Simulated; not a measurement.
# Ge8Li4H4, r2SCAN: a self-consistent calculation at fixed positions

Program: an electronic-structure code (development build), plane waves with its own PAW datasets. The cell is a known structure type with other elements put in, then strained and with its atoms displaced. It was generated, and needn't be a real material.

## Input

Lengths are in Å, energies in eV and positions fractional. Keys for the starting density, mixing and convergence are left out.

```yaml
crystal:
  lattice:
    - [7.242192, 0.038859, -0.057813]
    - [0.018924, 3.611389, -0.026475]
    - [-0.077155, -0.072552, 9.574559]
  atoms:
    - { symbol: Ge, position: [0.641236, 0.264296, 0.674768] }
    - { symbol: Ge, position: [0.848561, 0.755294, 0.18222] }
    - { symbol: Ge, position: [0.159091, 0.270647, 0.828106] }
    - { symbol: Ge, position: [0.328798, 0.756172, 0.327839] }
    - { symbol: Li, position: [0.994319, 0.220482, 0.612649] }
    - { symbol: Li, position: [0.508118, 0.72619, 0.113254] }
    - { symbol: Li, position: [0.48745, 0.245037, 0.888886] }
    - { symbol: Li, position: [0.992999, 0.705413, 0.377871] }
    - { symbol: Ge, position: [0.229227, 0.26281, 0.433785] }
    - { symbol: Ge, position: [0.270029, 0.754007, 0.916334] }
    - { symbol: Ge, position: [0.726967, 0.234892, 0.078637] }
    - { symbol: Ge, position: [0.775633, 0.760548, 0.5646] }
    - { symbol: H, position: [0.111205, 0.25583, 0.151663] }
    - { symbol: H, position: [0.37162, 0.723733, 0.650154] }
    - { symbol: H, position: [0.64613, 0.263572, 0.359437] }
    - { symbol: H, position: [0.86524, 0.757844, 0.868483] }
kpoints:
  mp_grid: { grid: [3, 5, 2], shift: [0.0, 0.0, 0.5] }
magnetization:
  spin_polarized: false
scf:
  occupations: { method: fermi_dirac }
  lower_state_search: "off"
hamiltonian:
  pseudopotentials: { kind: paw }
  xc: r2scan
basis:
  ecutwfc: 500
```

## Result

- Free energy: -35293.5260 eV per cell, -2205.8454 eV per atom (its zero depends on the PAW datasets)
- Energy extrapolated to zero smearing: -35293.4402 eV per cell
- Valence electrons: 128
- k-points at the start of the run: 15
- Spin: not polarised

Electrons near each atom are the smooth valence density's integral over a sphere (radii in Å: Ge 1.40, Li 1.40, H 0.66). The spheres may overlap, only waves up to 11 Å⁻¹ are summed, and the values aren't ionic charges.

| Atom | Electrons |
|---|---|
| Ge 1 | 12.98 |
| Ge 2 | 13.19 |
| Ge 3 | 13.34 |
| Ge 4 | 13.19 |
| Li 5 | 3.14 |
| Li 6 | 3.11 |
| Li 7 | 3.23 |
| Li 8 | 3.34 |
| Ge 9 | 13.28 |
| Ge 10 | 13.44 |
| Ge 11 | 13.23 |
| Ge 12 | 13.11 |
| H 13 | 0.47 |
| H 14 | 0.47 |
| H 15 | 0.48 |
| H 16 | 0.48 |

Long-wave Fourier components of the smooth valence density, as its integral over the cell times exp(-iG·r), in electrons:

| h k l | d, Å | Re | Im |
|---|---|---|---|
| 0 0 1 | 9.573 | -1.57 | -0.23 |
| 1 0 0 | 7.241 | 0.59 | -1.47 |
| 1 0 -1 | 5.820 | -2.58 | 2.52 |
| 1 0 1 | 5.731 | 2.87 | -2.49 |
| 0 0 2 | 4.786 | 0.99 | 1.85 |
| 1 0 -2 | 4.022 | -62.8 | -0.84 |
| 1 0 2 | 3.964 | 62.2 | 1.92 |
| 2 0 0 | 3.621 | -48.8 | -0.41 |
| 0 1 0 | 3.611 | -1.05 | 0.13 |
| 2 0 -1 | 3.405 | -25.1 | -2.95 |
| 0 1 -1 | 3.395 | -20.2 | 0.83 |
| 2 0 1 | 3.369 | 27.3 | 1.26 |
| 0 1 1 | 3.362 | 22.2 | -2.25 |
| 1 1 0 | 3.245 | -0.30 | 4.91 |

This state isn't known to be the ground state.
